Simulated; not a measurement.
# Al4O8H4, PBE: a self-consistent calculation at fixed positions

Program: an electronic-structure code (development build), plane waves with its own PAW datasets. The cell is strained, with displaced atoms. It was generated, and needn't be a real material.

## Input

Lengths are in Å, energies in eV and positions fractional. Keys for the starting density, mixing and convergence are left out.

```yaml
crystal:
  lattice:
    - [4.496996, 0.026781, 0.004681]
    - [0.057154, 9.688657, -0.009781]
    - [0.003021, -0.002958, 2.924264]
  atoms:
    - { symbol: Al, position: [0.979663, 0.134738, 0.753131] }
    - { symbol: Al, position: [0.045172, 0.852866, 0.280387] }
    - { symbol: Al, position: [0.436947, 0.346387, 0.258072] }
    - { symbol: Al, position: [0.536506, 0.640733, 0.761371] }
    - { symbol: O, position: [0.275702, 0.796264, 0.736872] }
    - { symbol: O, position: [0.724662, 0.20601, 0.269277] }
    - { symbol: O, position: [0.762661, 0.704348, 0.231397] }
    - { symbol: O, position: [0.208327, 0.298752, 0.727174] }
    - { symbol: O, position: [0.78463, 0.948882, 0.75999] }
    - { symbol: O, position: [0.202483, 0.052973, 0.252554] }
    - { symbol: O, position: [0.296636, 0.557604, 0.270739] }
    - { symbol: O, position: [0.706047, 0.457757, 0.735565] }
    - { symbol: H, position: [0.025233, 0.994059, 0.995456] }
    - { symbol: H, position: [0.018743, 0.001784, 0.465938] }
    - { symbol: H, position: [0.504749, 0.503697, 0.010155] }
    - { symbol: H, position: [0.483268, 0.50737, 0.482782] }
kpoints:
  mp_grid: { grid: [4, 2, 6], shift: [0.5, 0.0, 0.0] }
magnetization:
  spin_polarized: false
scf:
  occupations: { method: fermi_dirac }
  lower_state_search: "off"
hamiltonian:
  pseudopotentials: { kind: paw }
  xc: pbe
basis:
  ecutwfc: 420
```

## Result

- Free energy: -6753.8532 eV per cell, -422.1158 eV per atom (its zero depends on the PAW datasets)
- Energy extrapolated to zero smearing: -6753.8532 eV per cell
- Valence electrons: 64
- k-points at the start of the run: 24
- Spin: not polarised

Electrons near each atom are the smooth valence density's integral over a sphere (radii in Å: Al 1.40, O 0.95, H 0.66). The spheres may overlap, only waves up to 11 Å⁻¹ are summed, and the values aren't ionic charges.

| Atom | Electrons |
|---|---|
| Al 1 | 3.78 |
| Al 2 | 3.72 |
| Al 3 | 3.55 |
| Al 4 | 4.09 |
| O 5 | 5.84 |
| O 6 | 5.78 |
| O 7 | 5.82 |
| O 8 | 5.84 |
| O 9 | 5.67 |
| O 10 | 5.86 |
| O 11 | 5.83 |
| O 12 | 5.74 |
| H 13 | 0.90 |
| H 14 | 0.97 |
| H 15 | 0.88 |
| H 16 | 0.99 |

Long-wave Fourier components of the smooth valence density, as its integral over the cell times exp(-iG·r), in electrons:

| h k l | d, Å | Re | Im |
|---|---|---|---|
| 0 1 0 | 9.688 | -0.08 | 0.60 |
| 0 2 0 | 4.844 | 0.29 | -0.81 |
| 1 0 0 | 4.497 | -0.11 | -0.12 |
| 1 1 0 | 4.097 | 9.21 | -1.40 |
| 1 -1 0 | 4.061 | 9.52 | 1.00 |
| 1 2 0 | 3.315 | 0.28 | 0.94 |
| 1 -2 0 | 3.276 | -0.62 | -0.39 |
| 0 3 0 | 3.229 | 0.01 | 0.87 |
| 0 0 1 | 2.924 | -1.87 | -0.14 |
| 0 1 -1 | 2.801 | 1.00 | 1.42 |
| 0 1 1 | 2.798 | 0.66 | 1.11 |
| 1 3 0 | 2.638 | 5.37 | -1.05 |
| 1 -3 0 | 2.608 | 6.32 | -0.46 |
| 0 2 -1 | 2.506 | 17.6 | -0.67 |

This state isn't known to be the ground state.
